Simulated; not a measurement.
# Dy2N2, PBE: a self-consistent calculation at fixed positions

Program: an electronic-structure code (development build), plane waves with its own PAW datasets. The cell matches entry 9008624 of the Crystallography Open Database, at 1.047 times its volume per atom.

## Input

Lengths are in Å, energies in eV and positions fractional. Keys for the starting density, mixing and convergence are left out.

```yaml
crystal:
  lattice:
    - [0.0, 2.49027492, 2.49027492]
    - [2.49027492, 0.0, 2.49027492]
    - [4.98054983, 4.98054983, 0.0]
  atoms:
    - { symbol: Dy, position: [0.0, 0.0, 0.0], spin: 5.0 }
    - { symbol: Dy, position: [0.0, 0.0, 0.5], spin: -5.0 }
    - { symbol: "N", position: [0.5, 0.5, 0.25] }
    - { symbol: "N", position: [0.5, 0.5, 0.75] }
kpoints:
  mp_grid: { grid: [6, 6, 3], shift: [0.0, 0.0, 0.0] }
magnetization:
  spin_polarized: true
scf:
  occupations: { method: tetrahedron }
hamiltonian:
  pseudopotentials: { kind: paw }
  xc: pbe
basis:
  ecutwfc: 420
```

## Result

- Free energy: -21984.6086 eV per cell, -5496.1521 eV per atom (its zero depends on the PAW datasets)
- Valence electrons: 50
- k-points at the start of the run: 56 (the crystal's symmetry wasn't imposed)
- Spin: collinear
- Total spin moment of the cell: about 0.0 μB

Electrons near each atom are the smooth valence density's integral over a sphere (radii in Å: Dy 1.40, N 1.02). The spheres may overlap, only waves up to 11 Å⁻¹ are summed, and the values aren't ionic charges. The spin moments are the program's own, from other spheres that don't overlap.

| Atom | Electrons | Spin moment, μB |
|---|---|---|
| Dy 1 | 17.86 | 4.85 |
| Dy 2 | 17.86 | -4.85 |
| N 3 | 4.77 | 0.00 |
| N 4 | 4.77 | 0.00 |

Long-wave Fourier components of the smooth valence density, as its integral over the cell times exp(-iG·r), in electrons:

| h k l | d, Å | Re | Im |
|---|---|---|---|
| 0 1 0 | 2.876 | 17.6 | 0.00 |
| 1 0 0 | 2.876 | 17.6 | 0.00 |
| 1 1 2 | 2.876 | 17.6 | 0.00 |
| 0 0 2 | 2.876 | 17.6 | 0.00 |
| 1 1 0 | 2.490 | 27.4 | 0.00 |
| 1 0 2 | 2.490 | 27.4 | 0.00 |
| 0 1 2 | 2.490 | 27.4 | 0.00 |
| 1 0 -1 | 2.285 | -0.02 | 0.00 |
| 1 1 3 | 2.285 | 0.02 | 0.00 |
| 1 -1 0 | 1.761 | 17.3 | 0.00 |
| 2 1 2 | 1.761 | 17.4 | 0.00 |
| 1 2 2 | 1.761 | 17.3 | 0.00 |
| 0 1 -2 | 1.761 | 17.3 | 0.00 |
| 1 0 -2 | 1.761 | 17.3 | 0.00 |

This state isn't known to be the ground state. An open f shell has many self-consistent states, and a run often ends in a higher one.
